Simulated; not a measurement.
# Ti2Sb2, PBE +U: a self-consistent calculation at fixed positions

Program: an electronic-structure code (development build), plane waves with its own PAW datasets. The cell is a known structure type with other elements put in, at an estimated volume. It was generated, and needn't be a real material.

## Input

Lengths are in Å, energies in eV and positions fractional. Keys for the starting density, mixing and convergence are left out.

```yaml
crystal:
  lattice:
    - [0.0, 2.871768, 2.871768]
    - [2.871768, 0.0, 2.871768]
    - [5.743536, 5.743536, 0.0]
  atoms:
    - { symbol: Ti, position: [0.0, 0.0, 0.0], spin: 1.0 }
    - { symbol: Ti, position: [0.0, 0.0, 0.5], spin: -1.0 }
    - { symbol: Sb, position: [0.5, 0.5, 0.25], spin: 0.0 }
    - { symbol: Sb, position: [0.5, 0.5, 0.75], spin: 0.0 }
kpoints:
  mp_grid: { grid: [5, 5, 3], shift: [0.0, 0.0, 0.0] }
magnetization:
  spin_polarized: true
scf:
  occupations: { method: fermi_dirac, width: 0.031 }
hamiltonian:
  pseudopotentials: { kind: paw }
  xc: pbe
  hubbard: { projectors: atomic, sites: [{ species: Ti, l: d, u_eff: 3.2 }] }
basis:
  ecutwfc: 420
```

## Result

- Free energy: -17963.2856 eV per cell, -4490.8214 eV per atom (its zero depends on the PAW datasets)
- Energy extrapolated to zero smearing: -17963.2849 eV per cell
- Valence electrons: 54
- k-points at the start of the run: 38 (the crystal's symmetry wasn't imposed)
- Spin: collinear
- Total spin moment of the cell: about -0.1 μB

Electrons near each atom are the smooth valence density's integral over a sphere (radii in Å: Ti 1.40, Sb 1.40). The spheres may overlap, only waves up to 11 Å⁻¹ are summed, and the values aren't ionic charges. The spin moments are the program's own, from other spheres that don't overlap.

| Atom | Electrons | Spin moment, μB |
|---|---|---|
| Ti 1 | 10.68 | 1.23 |
| Ti 2 | 10.69 | -1.32 |
| Sb 3 | 13.32 | 0.01 |
| Sb 4 | 13.32 | 0.01 |

Long-wave Fourier components of the smooth valence density, as the integral over the cell of the density times exp(-iG·r), in electrons:

| h k l | d, Å | Re | Im |
|---|---|---|---|
| 0 1 1 | 3.463 | 0.03 | 0.00 |
| 1 0 1 | 3.463 | -0.03 | 0.00 |
| 0 0 2 | 3.316 | -3.65 | 0.00 |
| 0 1 0 | 3.316 | -3.68 | 0.00 |
| 1 0 0 | 3.316 | -3.76 | 0.00 |
| 1 1 2 | 3.316 | -3.63 | 0.00 |
| 0 1 2 | 2.872 | 31.2 | 0.00 |
| 1 0 2 | 2.872 | 31.1 | 0.00 |
| 1 1 0 | 2.872 | 31.1 | 0.00 |
| 0 1 -1 | 2.635 | 0.05 | 0.00 |
| 1 0 -1 | 2.635 | -0.07 | 0.00 |
| 1 1 3 | 2.635 | -0.05 | 0.00 |
| 0 0 3 | 2.211 | -0.03 | 0.00 |
| 0 1 3 | 2.211 | -0.06 | 0.00 |

This state isn't known to be the ground state.
